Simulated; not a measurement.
# Cu2Sr2Bi4, r2SCAN with spin-orbit coupling: a self-consistent calculation at fixed positions

Program: an electronic-structure code (development build), plane waves with its own PAW datasets. The cell is a known structure type with other elements put in, at an estimated volume. It was generated, and needn't be a real material.

## Input

Lengths are in Å, energies in eV and positions fractional. Keys for the starting density, mixing and convergence are left out.

```yaml
crystal:
  lattice:
    - [0.0, 4.630936, 0.0]
    - [4.630936, 0.0, 0.0]
    - [2.315468, 2.315468, -11.693618]
  atoms:
    - { symbol: Cu, position: [0.75, 0.25, 0.5] }
    - { symbol: Cu, position: [0.25, 0.75, 0.5] }
    - { symbol: Sr, position: [0.1143, 0.1143, 0.7714] }
    - { symbol: Sr, position: [0.8857, 0.8857, 0.2286] }
    - { symbol: Bi, position: [0.3265, 0.3265, 0.347] }
    - { symbol: Bi, position: [0.6735, 0.6735, 0.653] }
    - { symbol: Bi, position: [0.5, 0.0, 0.0] }
    - { symbol: Bi, position: [0.0, 0.5, 0.0] }
kpoints:
  mp_grid: { grid: [4, 4, 2], shift: [0.0, 0.0, 0.5] }
magnetization:
  noncollinear: true
  spin_orbit: true
scf:
  occupations: { method: fermi_dirac }
hamiltonian:
  pseudopotentials: { kind: paw_fr }
  xc: r2scan
basis:
  ecutwfc: 500
```

## Result

- Free energy: -69873.0770 eV per cell, -8734.1346 eV per atom (its zero depends on the PAW datasets)
- Energy extrapolated to zero smearing: -69873.0082 eV per cell
- Valence electrons: 118
- k-points at the start of the run: 10
- Spin: spinor wavefunctions, with every site's spin moment under 0.01 μB

Electrons near each atom are the smooth valence density's integral over a sphere (radii in Å: Cu 1.40, Sr 1.40, Bi 1.40). The spheres may overlap, only waves up to 11 Å⁻¹ are summed, and the values aren't ionic charges.

| Atom | Electrons |
|---|---|
| Cu 1 | 18.15 |
| Cu 2 | 18.15 |
| Sr 3 | 7.98 |
| Sr 4 | 7.98 |
| Bi 5 | 12.91 |
| Bi 6 | 12.91 |
| Bi 7 | 12.91 |
| Bi 8 | 12.91 |

Long-wave Fourier components of the smooth valence density, as its integral over the cell times exp(-iG·r), in electrons:

| h k l | d, Å | Re | Im |
|---|---|---|---|
| 0 0 1 | 11.694 | -22.6 | 0.00 |
| 0 0 2 | 5.847 | 36.6 | 0.00 |
| 0 1 0 | 4.543 | -0.28 | 0.00 |
| 0 1 1 | 4.543 | -0.28 | 0.00 |
| 1 0 0 | 4.543 | -0.28 | 0.00 |
| 1 0 1 | 4.543 | -0.28 | 0.00 |
| 0 1 2 | 3.981 | 13.7 | 0.00 |
| 0 1 -1 | 3.981 | 13.7 | 0.00 |
| 1 0 2 | 3.981 | 13.7 | 0.00 |
| 1 0 -1 | 3.981 | 13.7 | 0.00 |
| 0 0 3 | 3.898 | 2.53 | 0.00 |
| 0 1 3 | 3.291 | -20.8 | 0.00 |
| 0 1 -2 | 3.291 | -20.8 | 0.00 |
| 1 0 3 | 3.291 | -20.8 | 0.00 |

This state isn't known to be the ground state.
